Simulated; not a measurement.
# Rb2F6Ge, PBE: a self-consistent calculation at fixed positions

Program: an electronic-structure code (development build), plane waves with its own PAW datasets. The cell is strained, with displaced atoms. It was generated, and needn't be a real material.

## Input

Lengths are in Å, energies in eV and positions fractional. Keys for the starting density, mixing and convergence are left out.

```yaml
crystal:
  lattice:
    - [5.695415, -0.019493, -0.10897]
    - [-2.864589, 5.017671, 0.116115]
    - [-0.089685, 0.05857, 4.861445]
  atoms:
    - { symbol: Rb, position: [0.362452, 0.687072, 0.708875] }
    - { symbol: Rb, position: [0.671613, 0.344881, 0.295911] }
    - { symbol: F, position: [0.132084, 0.875885, 0.217762] }
    - { symbol: F, position: [0.147036, 0.289197, 0.240085] }
    - { symbol: F, position: [0.709052, 0.841335, 0.212901] }
    - { symbol: F, position: [0.88179, 0.14914, 0.80908] }
    - { symbol: F, position: [0.288929, 0.135502, 0.784742] }
    - { symbol: F, position: [0.845012, 0.720104, 0.799239] }
    - { symbol: Ge, position: [0.002781, 0.011066, 0.993273] }
kpoints:
  mp_grid: { grid: [4, 4, 4], shift: [0.0, 0.5, 0.5] }
magnetization:
  spin_polarized: false
scf:
  occupations: { method: fermi_dirac }
  lower_state_search: "off"
hamiltonian:
  pseudopotentials: { kind: paw }
  xc: pbe
basis:
  ecutwfc: 420
```

## Result

- Free energy: -15685.7311 eV per cell, -1742.8590 eV per atom (its zero depends on the PAW datasets)
- Energy extrapolated to zero smearing: -15685.7311 eV per cell
- Valence electrons: 74
- k-points at the start of the run: 32
- Spin: not polarised

Electrons near each atom are the smooth valence density's integral over a sphere (radii in Å: Rb 1.40, F 0.96, Ge 1.40). The spheres may overlap, only waves up to 11 Å⁻¹ are summed, and the values aren't ionic charges.

| Atom | Electrons |
|---|---|
| Rb 1 | 7.48 |
| Rb 2 | 7.49 |
| F 3 | 6.85 |
| F 4 | 6.75 |
| F 5 | 6.77 |
| F 6 | 6.97 |
| F 7 | 6.79 |
| F 8 | 6.80 |
| Ge 9 | 17.16 |

Long-wave Fourier components of the smooth valence density, as its integral over the cell times exp(-iG·r), in electrons:

| h k l | d, Å | Re | Im |
|---|---|---|---|
| 0 1 0 | 5.007 | 18.9 | -0.15 |
| 1 -1 0 | 4.962 | 21.5 | 0.53 |
| 1 0 0 | 4.936 | 17.8 | 0.32 |
| 0 0 1 | 4.858 | 16.9 | -0.15 |
| 1 -1 -1 | 3.551 | 16.5 | 0.77 |
| 0 1 1 | 3.529 | 12.7 | 1.49 |
| 1 0 -1 | 3.498 | 12.8 | 2.01 |
| 0 1 -1 | 3.445 | 16.4 | -1.42 |
| 1 0 1 | 3.427 | 16.0 | 0.77 |
| 1 -1 1 | 3.396 | 12.0 | 0.35 |
| 1 -2 0 | 2.887 | 9.80 | -1.41 |
| 1 1 0 | 2.872 | 7.68 | -4.46 |
| 2 -1 0 | 2.846 | 9.59 | 0.95 |
| 1 -2 -1 | 2.526 | 6.25 | -0.53 |

This state isn't known to be the ground state.
